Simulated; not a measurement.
# Tl2Ga4O8, PBE: a self-consistent calculation at fixed positions

Program: an electronic-structure code (development build), plane waves with its own PAW datasets. The cell is a known structure type with other elements put in, then strained and with its atoms displaced. It was generated, and needn't be a real material.

## Input

Lengths are in Å, energies in eV and positions fractional. Keys for the starting density, mixing and convergence are left out.

```yaml
crystal:
  lattice:
    - [2.726472, -0.02193, 4.425564]
    - [-0.018679, 8.494699, -0.029496]
    - [-2.593456, -0.010195, 4.5377]
  atoms:
    - { symbol: Tl, position: [0.074419, 0.252207, 0.95531] }
    - { symbol: Tl, position: [0.956724, 0.756837, 0.020573] }
    - { symbol: Ga, position: [0.344098, 0.053023, 0.360071] }
    - { symbol: Ga, position: [0.64575, 0.947175, 0.706244] }
    - { symbol: Ga, position: [0.670405, 0.546817, 0.695472] }
    - { symbol: Ga, position: [0.338323, 0.457763, 0.380547] }
    - { symbol: O, position: [0.371332, 0.058911, 0.006467] }
    - { symbol: O, position: [0.373652, 0.442404, 0.990288] }
    - { symbol: O, position: [0.026501, 0.00288, 0.664066] }
    - { symbol: O, position: [0.003677, 0.514223, 0.672499] }
    - { symbol: O, position: [0.613705, 0.839196, 0.368175] }
    - { symbol: O, position: [0.64347, 0.563788, 0.373878] }
    - { symbol: O, position: [0.621396, 0.745774, 0.865116] }
    - { symbol: O, position: [0.382366, 0.256663, 0.486728] }
kpoints:
  mp_grid: { grid: [4, 2, 4], shift: [0.0, 0.0, 0.5] }
magnetization:
  spin_polarized: false
scf:
  occupations: { method: fermi_dirac }
  lower_state_search: "off"
hamiltonian:
  pseudopotentials: { kind: paw }
  xc: pbe
basis:
  ecutwfc: 420
```

## Result

- Free energy: -42555.8258 eV per cell, -3039.7018 eV per atom (its zero depends on the PAW datasets)
- Energy extrapolated to zero smearing: -42555.7506 eV per cell
- Valence electrons: 126
- k-points at the start of the run: 16
- Spin: not polarised

Electrons near each atom are the smooth valence density's integral over a sphere (radii in Å: Tl 1.40, Ga 1.40, O 0.95). The spheres may overlap, only waves up to 11 Å⁻¹ are summed, and the values aren't ionic charges.

| Atom | Electrons |
|---|---|
| Tl 1 | 11.27 |
| Tl 2 | 11.32 |
| Ga 3 | 13.31 |
| Ga 4 | 12.85 |
| Ga 5 | 14.03 |
| Ga 6 | 13.48 |
| O 7 | 5.76 |
| O 8 | 5.71 |
| O 9 | 5.75 |
| O 10 | 5.85 |
| O 11 | 5.59 |
| O 12 | 5.79 |
| O 13 | 5.71 |
| O 14 | 5.73 |

Long-wave Fourier components of the smooth valence density, as its integral over the cell times exp(-iG·r), in electrons:

| h k l | d, Å | Re | Im |
|---|---|---|---|
| 0 1 0 | 8.495 | -2.81 | 3.76 |
| 0 0 1 | 4.588 | -6.10 | 11.6 |
| 1 0 0 | 4.563 | -17.5 | -2.74 |
| 1 0 1 | 4.482 | -2.61 | 9.28 |
| 0 2 0 | 4.247 | 24.9 | 0.45 |
| 0 1 1 | 4.037 | -3.49 | 2.66 |
| 0 1 -1 | 4.037 | 10.2 | 2.68 |
| 1 -1 0 | 4.032 | 30.8 | -1.94 |
| 1 1 0 | 4.008 | -30.5 | -4.29 |
| 1 -1 1 | 3.976 | -10.6 | 2.94 |
| 1 1 1 | 3.952 | 6.99 | -2.01 |
| 1 -2 0 | 3.120 | -18.1 | -1.96 |
| 0 2 1 | 3.117 | -26.2 | 6.83 |
| 0 2 -1 | 3.117 | -25.5 | -5.61 |

This state isn't known to be the ground state.
